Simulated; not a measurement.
# Na2As4In2K4, PBE: a self-consistent calculation at fixed positions

Program: an electronic-structure code (development build), plane waves with its own PAW datasets. The cell matches entry 8104488 of the Crystallography Open Database, at 0.992 times its volume per atom.

## Input

Lengths are in Å, energies in eV and positions fractional. Keys for the starting density, mixing and convergence are left out.

```yaml
crystal:
  lattice:
    - [0.0, 0.0, 6.764506]
    - [6.752538, 0.0, 0.0]
    - [3.376269, 7.623271, -3.382253]
  atoms:
    - { symbol: Na, position: [0.25, 0.0, 0.0] }
    - { symbol: Na, position: [0.75, 0.0, 0.0] }
    - { symbol: As, position: [0.60102, 0.61508, 0.20204] }
    - { symbol: As, position: [0.39898, 0.38492, 0.79796] }
    - { symbol: As, position: [0.89898, 0.81712, 0.79796] }
    - { symbol: As, position: [0.10102, 0.18288, 0.20204] }
    - { symbol: In, position: [0.75, 0.5, 1.0] }
    - { symbol: In, position: [0.25, 0.5, 0.0] }
    - { symbol: K, position: [0.8239, 0.41513, 0.6478] }
    - { symbol: K, position: [0.1761, 0.58487, 0.3522] }
    - { symbol: K, position: [0.6761, 0.06293, 0.3522] }
    - { symbol: K, position: [0.3239, 0.93707, 0.6478] }
kpoints:
  mp_grid: { grid: [3, 3, 3], shift: [0.0, 0.0, 0.5] }
magnetization:
  spin_polarized: false
scf:
  occupations: { method: fermi_dirac }
  lower_state_search: "off"
hamiltonian:
  pseudopotentials: { kind: paw }
  xc: pbe
basis:
  ecutwfc: 420
```

## Result

- Free energy: -39750.1220 eV per cell, -3312.5102 eV per atom (its zero depends on the PAW datasets)
- Energy extrapolated to zero smearing: -39750.1212 eV per cell
- Valence electrons: 140
- k-points at the start of the run: 8
- Spin: not polarised

Electrons near each atom are the smooth valence density's integral over a sphere (radii in Å: Na 1.40, As 1.40, In 1.40, K 1.40). The spheres may overlap, only waves up to 11 Å⁻¹ are summed, and the values aren't ionic charges.

| Atom | Electrons |
|---|---|
| Na 1 | 8.34 |
| Na 2 | 8.34 |
| As 3 | 14.04 |
| As 4 | 14.04 |
| As 5 | 14.04 |
| As 6 | 14.04 |
| In 7 | 11.50 |
| In 8 | 11.50 |
| K 9 | 7.84 |
| K 10 | 7.84 |
| K 11 | 7.84 |
| K 12 | 7.84 |

Long-wave Fourier components of the smooth valence density, as its integral over the cell times exp(-iG·r), in electrons:

| h k l | d, Å | Re | Im |
|---|---|---|---|
| 0 0 1 | 7.623 | 38.0 | 0.00 |
| 0 1 0 | 6.174 | -14.4 | 0.00 |
| 0 1 1 | 6.174 | -14.4 | 0.00 |
| 0 1 2 | 4.061 | -1.99 | 0.00 |
| 0 1 -1 | 4.061 | -1.99 | 0.00 |
| 1 1 1 | 4.049 | -24.8 | 0.00 |
| 1 1 -1 | 4.049 | 24.8 | 0.00 |
| 1 -1 0 | 4.049 | 24.8 | 0.00 |
| 1 -1 -2 | 4.049 | -24.8 | 0.00 |
| 0 0 2 | 3.812 | -12.8 | 0.00 |
| 2 0 -1 | 3.382 | 35.6 | 0.00 |
| 0 2 1 | 3.376 | -31.1 | 0.00 |
| 2 0 0 | 3.092 | -29.3 | 0.00 |
| 2 0 -2 | 3.092 | -29.3 | 0.00 |

This state isn't known to be the ground state.
